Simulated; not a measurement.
# Si3Mo10B3, a composed functional: a self-consistent calculation at fixed positions

Program: an electronic-structure code (development build), plane waves with its own PAW datasets. The cell is a crystal's, with a point defect. It was generated, and needn't be a real material.

## Input

Lengths are in Å, energies in eV and positions fractional. Keys for the starting density, mixing and convergence are left out.

```yaml
crystal:
  lattice:
    - [-0.045494, 5.884462, 0.023285]
    - [5.990459, -0.045494, 0.018903]
    - [2.955142, 2.898124, -5.444562]
  atoms:
    - { symbol: Si, position: [0.248941, 0.25593, 0.496917] }
    - { symbol: Si, position: [0.751044, 0.749052, 0.494648] }
    - { symbol: Mo, position: [0.814038, 0.302613, 0.713972] }
    - { symbol: Mo, position: [0.303268, 0.479876, 0.722584] }
    - { symbol: Mo, position: [0.497045, 0.979791, 0.711061] }
    - { symbol: Mo, position: [0.983327, 0.793198, 0.728088] }
    - { symbol: Mo, position: [0.692864, 0.515825, 0.271023] }
    - { symbol: Mo, position: [0.20394, 0.725667, 0.280032] }
    - { symbol: Mo, position: [0.017449, 0.182388, 0.300862] }
    - { symbol: Mo, position: [0.503177, 0.995331, 0.288989] }
    - { symbol: Mo, position: [0.003654, 0.99005, 0.989703] }
    - { symbol: Mo, position: [0.495706, 0.520734, 0.992049] }
    - { symbol: B, position: [0.867236, 0.391296, 0.988293] }
    - { symbol: B, position: [0.363655, 0.118901, 0.004579] }
    - { symbol: B, position: [0.129613, 0.617154, 0.987724] }
    - { symbol: Si, position: [0.609677, 0.872746, 0.993887] }
kpoints:
  mp_grid: { grid: [4, 4, 4], shift: [0.5, 0.0, 0.0] }
magnetization:
  spin_polarized: false
scf:
  occupations: { method: fermi_dirac }
  lower_state_search: "off"
hamiltonian:
  pseudopotentials: { kind: paw }
  xc: { exchange: { rpbe: 0.72, b88: 0.28 }, correlation: pbesol }
basis:
  ecutwfc: 420
```

## Result

- Free energy: -52126.7907 eV per cell, -3257.9244 eV per atom (its zero depends on the PAW datasets)
- Energy extrapolated to zero smearing: -52126.6368 eV per cell
- Valence electrons: 161
- k-points at the start of the run: 32
- Spin: not polarised

Electrons near each atom are the smooth valence density's integral over a sphere (radii in Å: Si 1.40, Mo 1.40, B 1.15). The spheres may overlap, only waves up to 11 Å⁻¹ are summed, and the values aren't ionic charges.

| Atom | Electrons |
|---|---|
| Si 1 | 4.28 |
| Si 2 | 4.30 |
| Mo 3 | 13.13 |
| Mo 4 | 13.11 |
| Mo 5 | 13.29 |
| Mo 6 | 13.32 |
| Mo 7 | 13.16 |
| Mo 8 | 13.39 |
| Mo 9 | 12.99 |
| Mo 10 | 13.22 |
| Mo 11 | 13.29 |
| Mo 12 | 13.47 |
| B 13 | 3.22 |
| B 14 | 3.34 |
| B 15 | 3.29 |
| Si 16 | 5.84 |

Long-wave Fourier components of the smooth valence density, as its integral over the cell times exp(-iG·r), in electrons:

| h k l | d, Å | Re | Im |
|---|---|---|---|
| 0 0 1 | 5.465 | 8.37 | 1.90 |
| 0 1 0 | 5.267 | 2.41 | 5.25 |
| 0 1 1 | 5.239 | -0.47 | 1.02 |
| 1 0 0 | 5.198 | -0.60 | -1.13 |
| 1 0 1 | 5.164 | -2.31 | 2.06 |
| 1 -1 0 | 4.230 | -2.29 | 1.05 |
| 1 1 1 | 4.166 | -6.74 | -1.01 |
| 1 -1 -1 | 3.347 | 18.3 | -1.13 |
| 1 -1 1 | 3.343 | 12.9 | -1.81 |
| 1 1 0 | 3.329 | 16.1 | -3.90 |
| 1 1 2 | 3.297 | 13.4 | 3.54 |
| 0 1 -1 | 3.122 | -3.70 | 5.25 |
| 1 0 -1 | 3.109 | 1.22 | -2.10 |
| 0 1 2 | 3.104 | -0.79 | 1.05 |

This state isn't known to be the ground state.
